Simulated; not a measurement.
# Se4SbIn2, r2SCAN: a self-consistent calculation at fixed positions

Program: an electronic-structure code (development build), plane waves with its own PAW datasets. The cell is a known structure type with other elements put in, at an estimated volume. It was generated, and needn't be a real material.

## Input

Lengths are in Å, energies in eV and positions fractional. Keys for the starting density, mixing and convergence are left out.

```yaml
crystal:
  lattice:
    - [0.0, 5.855065, 0.0]
    - [5.855065, 0.0, 0.0]
    - [2.927533, 2.927533, -5.993214]
  atoms:
    - { symbol: Se, position: [0.367, 0.407, 0.726] }
    - { symbol: Se, position: [0.593, 0.093, 0.274] }
    - { symbol: Se, position: [0.907, 0.867, 0.726] }
    - { symbol: Se, position: [0.133, 0.633, 0.274] }
    - { symbol: Sb, position: [0.0, 0.0, 0.0] }
    - { symbol: In, position: [0.75, 0.25, 0.5] }
    - { symbol: In, position: [0.5, 0.5, 0.0] }
kpoints:
  mp_grid: { grid: [4, 4, 3], shift: [0.0, 0.0, 0.0] }
magnetization:
  spin_polarized: false
scf:
  occupations: { method: fermi_dirac }
  lower_state_search: "off"
hamiltonian:
  pseudopotentials: { kind: paw }
  xc: r2scan
basis:
  ecutwfc: 500
```

## Result

- Free energy: -39637.0068 eV per cell, -5662.4295 eV per atom (its zero depends on the PAW datasets)
- Energy extrapolated to zero smearing: -39636.9441 eV per cell
- Valence electrons: 105
- k-points at the start of the run: 26
- Spin: not polarised

Electrons near each atom are the smooth valence density's integral over a sphere (radii in Å: Se 1.40, Sb 1.40, In 1.40). The spheres may overlap, only waves up to 11 Å⁻¹ are summed, and the values aren't ionic charges.

| Atom | Electrons |
|---|---|
| Se 1 | 15.07 |
| Se 2 | 15.07 |
| Se 3 | 15.07 |
| Se 4 | 15.07 |
| Sb 5 | 13.08 |
| In 6 | 11.49 |
| In 7 | 11.46 |

Long-wave Fourier components of the smooth valence density, as its integral over the cell times exp(-iG·r), in electrons:

| h k l | d, Å | Re | Im |
|---|---|---|---|
| 0 0 1 | 5.993 | 3.99 | 0.00 |
| 0 1 0 | 5.261 | 1.65 | -5.14 |
| 1 0 0 | 5.261 | 1.65 | 5.14 |
| 0 1 1 | 5.261 | 1.65 | 5.14 |
| 1 0 1 | 5.261 | 1.65 | -5.14 |
| 1 -1 0 | 4.140 | 10.1 | 0.00 |
| 1 1 1 | 4.140 | 10.1 | 0.00 |
| 1 1 0 | 3.406 | 26.5 | 45.9 |
| 1 -1 1 | 3.406 | 26.5 | 45.9 |
| 1 -1 -1 | 3.406 | 26.5 | -45.9 |
| 1 1 2 | 3.406 | 26.5 | -45.9 |
| 0 1 2 | 3.300 | 1.39 | -11.1 |
| 0 1 -1 | 3.300 | 1.39 | 11.1 |
| 1 0 2 | 3.300 | 1.39 | 11.1 |

This state isn't known to be the ground state.
